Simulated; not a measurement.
# Li2H2I2, PBE: a self-consistent calculation at fixed positions

Program: an electronic-structure code (development build), plane waves with its own PAW datasets. The cell is a known structure type with other elements put in, at an estimated volume. It was generated, and needn't be a real material.

## Input

Lengths are in Å, energies in eV and positions fractional. Keys for the starting density, mixing and convergence are left out.

```yaml
crystal:
  lattice:
    - [3.845105, 0.0, 0.0]
    - [0.0, 3.845105, 0.0]
    - [0.0, 0.0, 8.444875]
  atoms:
    - { symbol: Li, position: [0.0, 0.5, 0.16] }
    - { symbol: Li, position: [0.5, 0.0, 0.84] }
    - { symbol: H, position: [0.0, 0.0, 0.0] }
    - { symbol: H, position: [0.5, 0.5, 0.0] }
    - { symbol: I, position: [0.0, 0.5, 0.675] }
    - { symbol: I, position: [0.5, 0.0, 0.325] }
kpoints:
  mp_grid: { grid: [5, 5, 2], shift: [0.5, 0.5, 0.5] }
magnetization:
  spin_polarized: false
scf:
  occupations: { method: methfessel_paxton, width: 0.0125 }
  lower_state_search: "off"
hamiltonian:
  pseudopotentials: { kind: paw }
  xc: pbe
basis:
  ecutwfc: 420
```

## Result

- Free energy: -15466.7024 eV per cell, -2577.7837 eV per atom (its zero depends on the PAW datasets)
- Energy extrapolated to zero smearing: -15466.7019 eV per cell
- Valence electrons: 42
- k-points at the start of the run: 6
- Spin: not polarised

Electrons near each atom are the smooth valence density's integral over a sphere (radii in Å: Li 1.40, H 0.66, I 1.40). The spheres may overlap, only waves up to 11 Å⁻¹ are summed, and the values aren't ionic charges.

| Atom | Electrons |
|---|---|
| Li 1 | 2.42 |
| Li 2 | 2.42 |
| H 3 | 0.51 |
| H 4 | 0.51 |
| I 5 | 15.01 |
| I 6 | 15.01 |

Long-wave Fourier components of the smooth valence density, as its integral over the cell times exp(-iG·r), in electrons:

| h k l | d, Å | Re | Im |
|---|---|---|---|
| 0 0 1 | 8.445 | -9.49 | 0.00 |
| 0 0 2 | 4.222 | -15.1 | 0.00 |
| 0 1 1 | 3.499 | 0.00 | -17.1 |
| 0 1 -1 | 3.499 | 0.00 | 17.1 |
| 1 0 1 | 3.499 | 0.00 | 17.1 |
| 1 0 -1 | 3.499 | 0.00 | -17.1 |
| 0 1 2 | 2.843 | 0.00 | 18.7 |
| 0 1 -2 | 2.843 | 0.00 | -18.7 |
| 1 0 2 | 2.843 | 0.00 | -18.7 |
| 1 0 -2 | 2.843 | 0.00 | 18.7 |
| 0 0 3 | 2.815 | 16.6 | 0.00 |
| 1 1 0 | 2.719 | -20.6 | 0.00 |
| 1 -1 0 | 2.719 | -20.6 | 0.00 |
| 1 1 1 | 2.588 | 7.27 | 0.00 |

This state isn't known to be the ground state.
